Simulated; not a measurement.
# Zr6In2Cd, r2SCAN0: a self-consistent calculation at fixed positions

Program: an electronic-structure code (development build), plane waves with its own PAW datasets. The cell is a known structure type with other elements put in, at an estimated volume. It was generated, and needn't be a real material.

## Input

Lengths are in Å, energies in eV and positions fractional. Keys for the starting density, mixing and convergence are left out.

```yaml
crystal:
  lattice:
    - [8.570881, 0.0, 0.0]
    - [-4.28544, 7.422603, 0.0]
    - [0.0, 0.0, 3.636135]
  atoms:
    - { symbol: Zr, position: [0.2531, 0.0, 0.5] }
    - { symbol: Zr, position: [0.7469, 0.7469, 0.5] }
    - { symbol: Zr, position: [0.0, 0.2531, 0.5] }
    - { symbol: In, position: [0.3333, 0.6667, 0.5] }
    - { symbol: In, position: [0.6667, 0.3333, 0.5] }
    - { symbol: Cd, position: [0.0, 0.0, 0.0] }
    - { symbol: Zr, position: [0.6035, 0.0, 0.0] }
    - { symbol: Zr, position: [0.3965, 0.3965, 0.0] }
    - { symbol: Zr, position: [0.0, 0.6035, 0.0] }
kpoints:
  mp_grid: { grid: [1, 1, 3], shift: [0, 0, 0] }
magnetization:
  spin_polarized: false
scf:
  occupations: { method: fermi_dirac }
hamiltonian:
  pseudopotentials: { kind: paw }
  xc: r2scan0
basis:
  ecutwfc: 500
```

## Result

The hybrid ran on the mesh above. Its free energy and density were then corrected to a 3×3×5 mesh, by adding the change that an r2SCAN run showed between the two meshes.

- Free energy: -44657.8131 eV per cell, -4961.9792 eV per atom (its zero depends on the PAW datasets)
- Valence electrons: 118
- k-points at the start of the run: 2
- Spin: not polarised

Electrons near each atom are the smooth valence density's integral over a sphere (radii in Å: Zr 1.40, In 1.40, Cd 1.40). The spheres may overlap, only waves up to 11 Å⁻¹ are summed, and the values aren't ionic charges.

| Atom | Electrons |
|---|---|
| Zr 1 | 9.74 |
| Zr 2 | 9.72 |
| Zr 3 | 9.74 |
| In 4 | 11.53 |
| In 5 | 11.53 |
| Cd 6 | 19.16 |
| Zr 7 | 9.66 |
| Zr 8 | 9.66 |
| Zr 9 | 9.66 |

Long-wave Fourier components of the smooth valence density, as its integral over the cell times exp(-iG·r), in electrons:

| h k l | d, Å | Re | Im |
|---|---|---|---|
| 1 0 0 | 7.423 | 10.8 | -0.01 |
| 0 1 0 | 7.423 | 10.8 | -0.01 |
| 1 -1 0 | 7.423 | 10.7 | 0.00 |
| 1 1 0 | 4.285 | 16.5 | 1.10 |
| 2 -1 0 | 4.285 | 16.5 | -1.09 |
| 1 -2 0 | 4.285 | 16.5 | 1.09 |
| 2 0 0 | 3.711 | 10.1 | 0.01 |
| 0 2 0 | 3.711 | 10.1 | 0.01 |
| 2 -2 0 | 3.711 | 10.0 | 0.00 |
| 0 0 1 | 3.636 | -2.64 | 0.00 |
| 0 1 1 | 3.265 | 12.5 | -0.03 |
| 0 1 -1 | 3.265 | 12.5 | -0.03 |
| 1 0 1 | 3.265 | 12.5 | -0.03 |
| 1 0 -1 | 3.265 | 12.5 | -0.03 |

This state isn't known to be the ground state.
